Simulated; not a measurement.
# K2PtTe2, r2SCAN: a self-consistent calculation at fixed positions

Program: an electronic-structure code (development build), plane waves with its own PAW datasets. The cell is a known structure type with other elements put in, at an estimated volume. It was generated, and needn't be a real material.

## Input

Lengths are in Å, energies in eV and positions fractional. Keys for the starting density, mixing and convergence are left out.

```yaml
crystal:
  lattice:
    - [0.0, 0.0, 3.815437]
    - [4.979198, -3.762297, 1.907718]
    - [4.979198, 3.762297, -1.907718]
  atoms:
    - { symbol: K, position: [0.5, 0.692, 0.692] }
    - { symbol: K, position: [0.5, 0.308, 0.308] }
    - { symbol: Pt, position: [0.0, 0.0, 0.0] }
    - { symbol: Te, position: [0.716, 0.784, 0.216] }
    - { symbol: Te, position: [0.284, 0.216, 0.784] }
kpoints:
  mp_grid: { grid: [5, 3, 3], shift: [0.5, 0.5, 0.5] }
magnetization:
  spin_polarized: false
scf:
  occupations: { method: fermi_dirac }
  lower_state_search: "off"
hamiltonian:
  pseudopotentials: { kind: paw }
  xc: r2scan
basis:
  ecutwfc: 500
```

## Result

- Free energy: -29615.5519 eV per cell, -5923.1104 eV per atom (its zero depends on the PAW datasets)
- Energy extrapolated to zero smearing: -29615.5518 eV per cell
- Valence electrons: 68
- k-points at the start of the run: 16
- Spin: not polarised

Electrons near each atom are the smooth valence density's integral over a sphere (radii in Å: K 1.40, Pt 1.40, Te 1.40). The spheres may overlap, only waves up to 11 Å⁻¹ are summed, and the values aren't ionic charges.

| Atom | Electrons |
|---|---|
| K 1 | 7.86 |
| K 2 | 7.86 |
| Pt 3 | 17.38 |
| Te 4 | 14.40 |
| Te 5 | 14.40 |

Long-wave Fourier components of the smooth valence density, as its integral over the cell times exp(-iG·r), in electrons:

| h k l | d, Å | Re | Im |
|---|---|---|---|
| 0 0 1 | 6.003 | 16.3 | 0.00 |
| 0 1 0 | 6.003 | 16.3 | 0.00 |
| 0 1 1 | 4.979 | 30.3 | 0.00 |
| 0 1 -1 | 3.762 | 4.46 | 0.00 |
| 1 1 0 | 3.563 | -5.04 | 0.00 |
| 1 0 -1 | 3.563 | -5.04 | 0.00 |
| 1 0 0 | 3.403 | -3.32 | 0.00 |
| 1 1 -1 | 3.403 | -3.32 | 0.00 |
| 0 2 1 | 3.037 | 23.9 | 0.00 |
| 0 1 2 | 3.037 | 23.9 | 0.00 |
| 0 0 2 | 3.002 | -13.7 | 0.00 |
| 0 2 0 | 3.002 | -13.7 | 0.00 |
| 1 2 0 | 2.809 | 13.7 | 0.00 |
| 1 0 -2 | 2.809 | 13.7 | 0.00 |

This state isn't known to be the ground state.
